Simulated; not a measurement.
# WO, PBE0: a self-consistent calculation at fixed positions

Program: an electronic-structure code (development build), plane waves with its own PAW datasets. The cell is a known structure type with other elements put in, then strained and with its atoms displaced. It was generated, and needn't be a real material.

## Input

Lengths are in Å, energies in eV and positions fractional. Keys for the starting density, mixing and convergence are left out.

```yaml
crystal:
  lattice:
    - [3.015672, -0.010166, -0.020342]
    - [-0.010166, 3.02783, 0.005763]
    - [-0.035259, 0.009989, 5.219589]
  atoms:
    - { symbol: W, position: [0.967759, 0.890713, 0.963769], spin: 1.0 }
    - { symbol: O, position: [0.565115, 0.492058, 0.536985] }
kpoints:
  mp_grid: { grid: [6, 6, 4], shift: [0, 0, 0] }
magnetization:
  spin_polarized: true
scf:
  occupations: { method: cold, width: 0.0581 }
hamiltonian:
  pseudopotentials: { kind: paw }
  xc: pbe0
basis:
  ecutwfc: 420
```

## Result

- Free energy: -10941.3729 eV per cell, -5470.6865 eV per atom (its zero depends on the PAW datasets)
- Energy extrapolated to zero smearing: -10941.3729 eV per cell
- Valence electrons: 20
- k-points at the start of the run: 76
- Spin: collinear
- Total spin moment of the cell: about 0.6 μB

Electrons near each atom are the smooth valence density's integral over a sphere (radii in Å: W 1.40, O 0.95). The spheres may overlap, only waves up to 11 Å⁻¹ are summed, and the values aren't ionic charges. The spin moments are the program's own, from other spheres that don't overlap.

| Atom | Electrons | Spin moment, μB |
|---|---|---|
| W 1 | 11.73 | 1.31 |
| O 2 | 5.18 | -1.25 |

Long-wave Fourier components of the smooth valence density, as its integral over the cell times exp(-iG·r), in electrons:

| h k l | d, Å | Re | Im |
|---|---|---|---|
| 0 0 1 | 5.219 | 5.29 | 3.69 |
| 0 1 0 | 3.028 | 1.22 | 4.32 |
| 1 0 0 | 3.015 | 2.87 | 3.20 |
| 1 0 -1 | 2.626 | 9.96 | -0.88 |
| 0 1 1 | 2.623 | 7.40 | 4.12 |
| 0 1 -1 | 2.615 | 9.02 | 3.71 |
| 0 0 2 | 2.610 | 9.24 | 0.98 |
| 1 0 1 | 2.596 | 8.54 | 0.21 |
| 1 -1 0 | 2.144 | 6.60 | -3.40 |
| 1 1 0 | 2.130 | 5.65 | 2.31 |
| 1 -1 -1 | 1.992 | 0.15 | -1.89 |
| 1 0 -2 | 1.987 | 0.81 | -1.19 |
| 0 1 2 | 1.980 | -0.84 | 4.67 |
| 1 1 -1 | 1.976 | 0.10 | 2.66 |

This state isn't known to be the ground state.
